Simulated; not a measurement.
# F6VHf, r2SCAN +U with spin-orbit coupling: a self-consistent calculation at fixed positions

Program: an electronic-structure code (development build), plane waves with its own PAW datasets. The cell is strained, with displaced atoms. It was generated, and needn't be a real material.

## Input

Lengths are in Å, energies in eV and positions fractional. Keys for the starting density, mixing and convergence are left out.

```yaml
crystal:
  lattice:
    - [-0.02406, 3.901309, 3.977268]
    - [3.859103, -0.080606, 4.033813]
    - [3.857621, 3.956372, -0.079123]
  atoms:
    - { symbol: F, position: [0.24449, 0.245058, 0.757044] }
    - { symbol: F, position: [0.759814, 0.761644, 0.234868] }
    - { symbol: F, position: [0.75672, 0.250691, 0.237594] }
    - { symbol: F, position: [0.250312, 0.750553, 0.757648] }
    - { symbol: F, position: [0.249734, 0.752527, 0.243354] }
    - { symbol: F, position: [0.749433, 0.246711, 0.759691] }
    - { symbol: V, position: [0.508449, 0.496674, 0.49218], spin: 2, spin_axis: [-0.00432, 0.70025, 0.71388] }
    - { symbol: Hf, position: [0.007809, 0.993168, 0.991833] }
kpoints:
  mp_grid: { grid: [4, 4, 4], shift: [0.5, 0.0, 0.5] }
magnetization:
  noncollinear: true
  spin_orbit: true
scf:
  occupations: { method: cold, width: 0.0122 }
hamiltonian:
  pseudopotentials: { kind: paw_fr }
  xc: r2scan
  hubbard:
    projectors: all-electron-ortho-atomic
    sites: [{ species: V, l: d, u_eff: 5.53 }]
basis:
  ecutwfc: 500
```

## Result

- Free energy: -23492.2366 eV per cell, -2936.5296 eV per atom (its zero depends on the PAW datasets)
- Energy extrapolated to zero smearing: -23492.2366 eV per cell
- Valence electrons: 81
- k-points at the start of the run: 64
- Spin: spinor wavefunctions
- Total spin moment of the cell: about (0.0, 2.1, 2.1) μB

Electrons near each atom are the smooth valence density's integral over a sphere (radii in Å: F 0.96, V 1.40, Hf 1.40). The spheres may overlap, only waves up to 11 Å⁻¹ are summed, and the values aren't ionic charges. The spin moments are the program's own, under a smooth weight round each atom that overlaps its neighbours', so an atom can show some of a neighbour's spin and they needn't add up to the total.

| Atom | Electrons | Spin moment (x, y, z), μB |
|---|---|---|
| F 1 | 6.81 | 0.00, 0.07, 0.07 |
| F 2 | 6.83 | 0.00, 0.07, 0.07 |
| F 3 | 6.86 | 0.00, 0.12, 0.12 |
| F 4 | 6.89 | 0.00, 0.09, 0.09 |
| F 5 | 6.83 | 0.00, 0.09, 0.09 |
| F 6 | 6.84 | 0.00, 0.09, 0.09 |
| V 7 | 12.44 | -0.01, 1.73, 1.76 |
| Hf 8 | 25.03 | 0.00, 0.01, 0.01 |

Eigenvalues of the Hubbard occupation matrices (spin and orbital together):

- V 7 3d: 0.02 0.02 0.03 0.08 0.08 0.09 0.10 0.99 0.99 0.99

Long-wave Fourier components of the smooth valence density, as its integral over the cell times exp(-iG·r), in electrons:

| h k l | d, Å | Re | Im |
|---|---|---|---|
| 0 1 0 | 4.623 | 11.7 | 0.64 |
| 0 0 1 | 4.621 | 13.1 | 0.58 |
| 1 0 0 | 4.540 | 11.6 | -0.48 |
| 1 1 1 | 4.503 | 12.0 | 0.72 |
| 1 1 0 | 4.043 | 42.3 | -0.27 |
| 1 0 1 | 3.967 | 42.0 | 0.15 |
| 0 1 1 | 3.870 | 41.5 | 2.35 |
| 0 1 -1 | 2.881 | 14.3 | -0.21 |
| 1 0 -1 | 2.804 | 13.9 | -1.55 |
| 1 2 1 | 2.788 | 13.8 | 2.22 |
| 2 1 1 | 2.785 | 13.9 | -0.44 |
| 1 -1 0 | 2.780 | 13.7 | -1.84 |
| 1 1 2 | 2.761 | 13.7 | 2.40 |
| 1 1 -1 | 2.449 | 7.62 | -0.19 |

This state isn't known to be the ground state.
